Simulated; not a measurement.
# Pr3Ge4Li4, PBE: a self-consistent calculation at fixed positions

Program: an electronic-structure code (development build), plane waves with its own PAW datasets. The cell is strained, with displaced atoms. It was generated, and needn't be a real material.

## Input

Lengths are in Å, energies in eV and positions fractional. Keys for the starting density, mixing and convergence are left out.

```yaml
crystal:
  lattice:
    - [0.09298, 6.981205, -0.039401]
    - [4.272744, 0.060347, 0.083816]
    - [2.043826, 3.563196, -7.626507]
  atoms:
    - { symbol: Pr, position: [0.996886, 0.996331, 0.005003] }
    - { symbol: Pr, position: [0.373215, 0.88513, 0.262156] }
    - { symbol: Pr, position: [0.62843, 0.127866, 0.741259] }
    - { symbol: Ge, position: [0.689604, 0.527666, 0.986269] }
    - { symbol: Ge, position: [0.313525, 0.496558, 0.99691] }
    - { symbol: Ge, position: [0.223643, 0.226713, 0.570933] }
    - { symbol: Ge, position: [0.786591, 0.78654, 0.417843] }
    - { symbol: Li, position: [0.650633, 0.319295, 0.335119] }
    - { symbol: Li, position: [0.025206, 0.344925, 0.337199] }
    - { symbol: Li, position: [0.359417, 0.649801, 0.668147] }
    - { symbol: Li, position: [0.966811, 0.663168, 0.664942] }
kpoints:
  mp_grid: { grid: [3, 4, 3], shift: [0.0, 0.0, 0.5] }
magnetization:
  spin_polarized: false
scf:
  occupations: { method: fermi_dirac }
  lower_state_search: "off"
hamiltonian:
  pseudopotentials: { kind: paw }
  xc: pbe
basis:
  ecutwfc: 420
```

## Result

- Free energy: -38807.2872 eV per cell, -3527.9352 eV per atom (its zero depends on the PAW datasets)
- Energy extrapolated to zero smearing: -38806.5899 eV per cell
- Valence electrons: 107
- k-points at the start of the run: 19
- Spin: not polarised

Electrons near each atom are the smooth valence density's integral over a sphere (radii in Å: Pr 1.40, Ge 1.40, Li 1.40). The spheres may overlap, only waves up to 11 Å⁻¹ are summed, and the values aren't ionic charges.

| Atom | Electrons |
|---|---|
| Pr 1 | 10.40 |
| Pr 2 | 10.39 |
| Pr 3 | 10.41 |
| Ge 4 | 13.03 |
| Ge 5 | 13.02 |
| Ge 6 | 12.89 |
| Ge 7 | 12.91 |
| Li 8 | 2.92 |
| Li 9 | 2.89 |
| Li 10 | 2.92 |
| Li 11 | 2.89 |

Long-wave Fourier components of the smooth valence density, as its integral over the cell times exp(-iG·r), in electrons:

| h k l | d, Å | Re | Im |
|---|---|---|---|
| 0 0 1 | 7.644 | 7.07 | 0.28 |
| 1 0 1 | 6.378 | -5.18 | -0.62 |
| 1 0 0 | 6.320 | -6.79 | 0.45 |
| 0 1 0 | 4.153 | -3.30 | 1.11 |
| 1 0 2 | 4.139 | -8.25 | -2.19 |
| 1 0 -1 | 4.092 | -5.33 | 1.93 |
| 0 1 1 | 4.072 | -2.04 | -0.24 |
| 0 0 2 | 3.822 | 22.9 | 3.15 |
| 1 1 1 | 3.688 | 18.6 | -0.25 |
| 1 -1 0 | 3.598 | 21.3 | 0.46 |
| 2 0 1 | 3.489 | 20.6 | -1.27 |
| 1 1 0 | 3.356 | -5.69 | 1.46 |
| 0 1 -1 | 3.336 | -27.9 | 4.60 |
| 1 -1 1 | 3.304 | -0.04 | 0.69 |

This state isn't known to be the ground state.
